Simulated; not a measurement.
# PrB5, PBE with spin-orbit coupling: a self-consistent calculation at fixed positions

Program: an electronic-structure code (development build), plane waves with its own PAW datasets. The cell is a crystal's, with a point defect. It was generated, and needn't be a real material.

## Input

Lengths are in Å, energies in eV and positions fractional. Keys for the starting density, mixing and convergence are left out.

```yaml
crystal:
  lattice:
    - [4.052565, 0.000495, -0.000755]
    - [0.000495, 4.050692, -0.001431]
    - [-0.000755, -0.001431, 4.054255]
  atoms:
    - { symbol: Pr, position: [0.993551, 0.990721, 0.005301], spin: 2, spin_axis: [-0.00019, -0.00035, 1.0] }
    - { symbol: B, position: [0.518713, 0.499892, 0.139356] }
    - { symbol: B, position: [0.486063, 0.481057, 0.801792] }
    - { symbol: B, position: [0.872291, 0.47255, 0.517836] }
    - { symbol: B, position: [0.478519, 0.222864, 0.499551] }
    - { symbol: B, position: [0.48024, 0.754164, 0.507132] }
kpoints:
  mp_grid: { grid: [5, 5, 5], shift: [0.5, 0.5, 0.5] }
magnetization:
  noncollinear: true
  spin_orbit: true
scf:
  occupations: { method: fermi_dirac }
hamiltonian:
  pseudopotentials: { kind: paw_fr }
  xc: pbe
basis:
  ecutwfc: 420
```

## Result

- Free energy: -7719.5432 eV per cell, -1286.5905 eV per atom (its zero depends on the PAW datasets)
- Energy extrapolated to zero smearing: -7719.4448 eV per cell
- Valence electrons: 28
- k-points at the start of the run: 125
- Spin: spinor wavefunctions
- Total spin moment of the cell: about (-1.3, 0.8, 1.1) μB

Electrons near each atom are the smooth valence density's integral over a sphere (radii in Å: Pr 1.40, B 1.15). The spheres may overlap, only waves up to 11 Å⁻¹ are summed, and the values aren't ionic charges. The spin moments are the program's own, under a smooth weight round each atom that overlaps its neighbours', so an atom can show some of a neighbour's spin and they needn't add up to the total.

| Atom | Electrons | Spin moment (x, y, z), μB |
|---|---|---|
| Pr 1 | 10.41 | -1.15, 0.69, 0.92 |
| B 2 | 3.50 | 0.00, 0.00, 0.00 |
| B 3 | 3.93 | 0.00, 0.00, 0.00 |
| B 4 | 2.69 | -0.02, 0.01, 0.02 |
| B 5 | 3.16 | 0.00, 0.00, 0.00 |
| B 6 | 3.13 | 0.00, 0.00, 0.00 |

Long-wave Fourier components of the smooth valence density, as its integral over the cell times exp(-iG·r), in electrons:

| h k l | d, Å | Re | Im |
|---|---|---|---|
| 0 0 1 | 4.054 | 4.01 | 0.43 |
| 1 0 0 | 4.053 | 1.31 | 1.24 |
| 0 1 0 | 4.051 | 2.34 | -0.09 |
| 1 0 -1 | 2.867 | 5.39 | 0.16 |
| 0 1 -1 | 2.866 | 4.62 | 1.04 |
| 1 0 1 | 2.866 | 5.68 | -0.73 |
| 1 1 0 | 2.865 | 6.97 | -0.45 |
| 1 -1 0 | 2.865 | 6.72 | -1.04 |
| 0 1 1 | 2.865 | 4.88 | -0.15 |
| 1 1 -1 | 2.341 | 5.24 | 0.94 |
| 1 -1 1 | 2.340 | 5.30 | 0.35 |
| 1 -1 -1 | 2.339 | 5.32 | 0.23 |
| 1 1 1 | 2.339 | 4.98 | 1.07 |
| 0 0 2 | 2.027 | 3.39 | -0.52 |

This state isn't known to be the ground state. An open f shell has many self-consistent states, and a run often ends in a higher one.
